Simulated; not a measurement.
# Tm2Ge2Au2, PBE +U: a self-consistent calculation at fixed positions

Program: an electronic-structure code (development build), plane waves with its own PAW datasets. The cell is a known structure type with other elements put in, at an estimated volume. It was generated, and needn't be a real material.

## Input

Lengths are in Å, energies in eV and positions fractional. Keys for the starting density, mixing and convergence are left out.

```yaml
crystal:
  lattice:
    - [2.22790696, 3.85884706, 0.0]
    - [-2.22790696, 3.85884706, 0.0]
    - [0.0, 0.0, 7.08036087]
  atoms:
    - { symbol: Tm, position: [0.0, 0.0, 0.0012], spin: 2.0 }
    - { symbol: Tm, position: [0.0, 0.0, 0.5012], spin: 2.0 }
    - { symbol: Ge, position: [0.3333, 0.3334, 0.298] }
    - { symbol: Ge, position: [0.6666, 0.6667, 0.798] }
    - { symbol: Au, position: [0.3333, 0.3334, 0.7] }
    - { symbol: Au, position: [0.6666, 0.6667, 0.2] }
kpoints:
  mp_grid: { grid: [5, 5, 3], shift: [0.0, 0.0, 0.0] }
magnetization:
  spin_polarized: true
scf:
  occupations: { method: cold, width: 0.1117 }
hamiltonian:
  pseudopotentials: { kind: paw }
  xc: pbe
  hubbard:
    projectors: all-electron-ortho-atomic
    sites: [{ species: Tm, l: f, u_eff: 5.56 }]
basis:
  ecutwfc: 420
```

## Result

- Free energy: -60714.3855 eV per cell, -10119.0643 eV per atom (its zero depends on the PAW datasets)
- Energy extrapolated to zero smearing: -60714.3869 eV per cell
- Valence electrons: 112
- k-points at the start of the run: 24
- Spin: collinear
- Total spin moment of the cell: about 2.1 μB

Electrons near each atom are the smooth valence density's integral over a sphere (radii in Å: Tm 1.40, Ge 1.40, Au 1.40). The spheres may overlap, only waves up to 11 Å⁻¹ are summed, and the values aren't ionic charges. The spin moments are the program's own, from other spheres that don't overlap.

| Atom | Electrons | Spin moment, μB |
|---|---|---|
| Tm 1 | 21.00 | 1.06 |
| Tm 2 | 21.00 | 1.06 |
| Ge 3 | 13.03 | 0.00 |
| Ge 4 | 13.03 | 0.00 |
| Au 5 | 17.99 | 0.00 |
| Au 6 | 17.99 | 0.00 |

Long-wave Fourier components of the smooth valence density, as its integral over the cell times exp(-iG·r), in electrons:

| h k l | d, Å | Re | Im |
|---|---|---|---|
| 0 1 0 | 3.859 | 10.8 | 0.01 |
| 1 0 0 | 3.859 | 10.8 | -0.01 |
| 1 1 0 | 3.859 | 10.8 | 0.00 |
| 0 0 2 | 3.540 | -4.31 | -4.19 |
| 0 1 1 | 3.388 | 4.19 | 12.2 |
| 0 1 -1 | 3.388 | -4.18 | 12.2 |
| 1 0 1 | 3.388 | 4.18 | 12.2 |
| 1 0 -1 | 3.388 | -4.19 | 12.2 |
| 1 1 1 | 3.388 | -4.18 | -12.2 |
| 1 1 -1 | 3.388 | 4.18 | -12.2 |
| 0 1 2 | 2.609 | 44.6 | 0.48 |
| 0 1 -2 | 2.609 | 44.6 | -0.49 |
| 1 0 2 | 2.609 | 44.6 | 0.49 |
| 1 0 -2 | 2.609 | 44.6 | -0.48 |

This state isn't known to be the ground state. An open f shell has many self-consistent states, and a run often ends in a higher one.
